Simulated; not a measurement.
# Te6Rb2Hf2Au2, a composed functional: a self-consistent calculation at fixed positions

Program: an electronic-structure code (development build), plane waves with its own PAW datasets. The cell is a known structure type with other elements put in, at an estimated volume, with no exact symmetry. It was generated, and needn't be a real material.

## Input

Lengths are in Å, energies in eV and positions fractional. Keys for the starting density, mixing and convergence are left out.

```yaml
crystal:
  lattice:
    - [9.00416835, 0.05349014, -0.10501889]
    - [0.02506896, 4.1818688, -0.12675569]
    - [-4.1016381, -0.32773757, 9.77176492]
  atoms:
    - { symbol: Te, position: [0.101793, 0.781613, 0.863992] }
    - { symbol: Te, position: [0.907964, 0.245554, 0.143228] }
    - { symbol: Rb, position: [0.73681, 0.252971, 0.709017] }
    - { symbol: Rb, position: [0.259423, 0.738344, 0.272878] }
    - { symbol: Te, position: [0.452976, 0.261169, 0.139737] }
    - { symbol: Te, position: [0.556135, 0.756753, 0.878341] }
    - { symbol: Hf, position: [0.689822, 0.745474, 0.160022] }
    - { symbol: Hf, position: [0.305453, 0.270229, 0.838345] }
    - { symbol: Te, position: [0.736209, 0.728049, 0.427517] }
    - { symbol: Te, position: [0.265147, 0.258815, 0.56472] }
    - { symbol: Au, position: [0.073397, 0.771144, 0.607924] }
    - { symbol: Au, position: [0.925723, 0.266949, 0.400152] }
kpoints:
  mp_grid: { grid: [2, 4, 2], shift: [0.0, 0.0, 0.5] }
magnetization:
  spin_polarized: false
scf:
  occupations: { method: fermi_dirac }
  lower_state_search: "off"
hamiltonian:
  pseudopotentials: { kind: paw }
  xc: { exchange: r2scan, correlation: pbesol }
basis:
  ecutwfc: 500
```

## Result

- Free energy: -106450.8011 eV per cell, -8870.9001 eV per atom (its zero depends on the PAW datasets)
- Energy extrapolated to zero smearing: -106450.7835 eV per cell
- Valence electrons: 204
- k-points at the start of the run: 8
- Spin: not polarised

Electrons near each atom are the smooth valence density's integral over a sphere (radii in Å: Te 1.40, Rb 1.40, Hf 1.40, Au 1.40). The spheres may overlap, only waves up to 11 Å⁻¹ are summed, and the values aren't ionic charges.

| Atom | Electrons |
|---|---|
| Te 1 | 14.29 |
| Te 2 | 14.26 |
| Rb 3 | 7.48 |
| Rb 4 | 7.50 |
| Te 5 | 14.32 |
| Te 6 | 14.33 |
| Hf 7 | 23.87 |
| Hf 8 | 23.80 |
| Te 9 | 14.30 |
| Te 10 | 14.22 |
| Au 11 | 17.92 |
| Au 12 | 17.95 |

Long-wave Fourier components of the smooth valence density, as its integral over the cell times exp(-iG·r), in electrons:

| h k l | d, Å | Re | Im |
|---|---|---|---|
| 0 0 1 | 9.710 | 6.81 | -1.61 |
| 1 0 0 | 8.261 | 6.85 | -0.11 |
| 1 0 -1 | 8.074 | -86.2 | -2.19 |
| 1 0 1 | 5.332 | 15.3 | 0.87 |
| 1 0 -2 | 5.182 | -3.67 | 1.09 |
| 0 0 2 | 4.855 | -12.2 | -0.74 |
| 2 0 -1 | 4.500 | -7.24 | -1.06 |
| 0 1 0 | 4.176 | -3.28 | -0.20 |
| 2 0 0 | 4.131 | -20.6 | -2.43 |
| 2 0 -2 | 4.037 | 18.1 | 1.81 |
| 0 1 -1 | 3.924 | -0.90 | -0.69 |
| 1 1 -1 | 3.768 | 21.9 | -1.49 |
| 0 1 1 | 3.753 | 4.26 | 6.24 |
| 1 -1 0 | 3.747 | 34.3 | -0.27 |

This state isn't known to be the ground state.
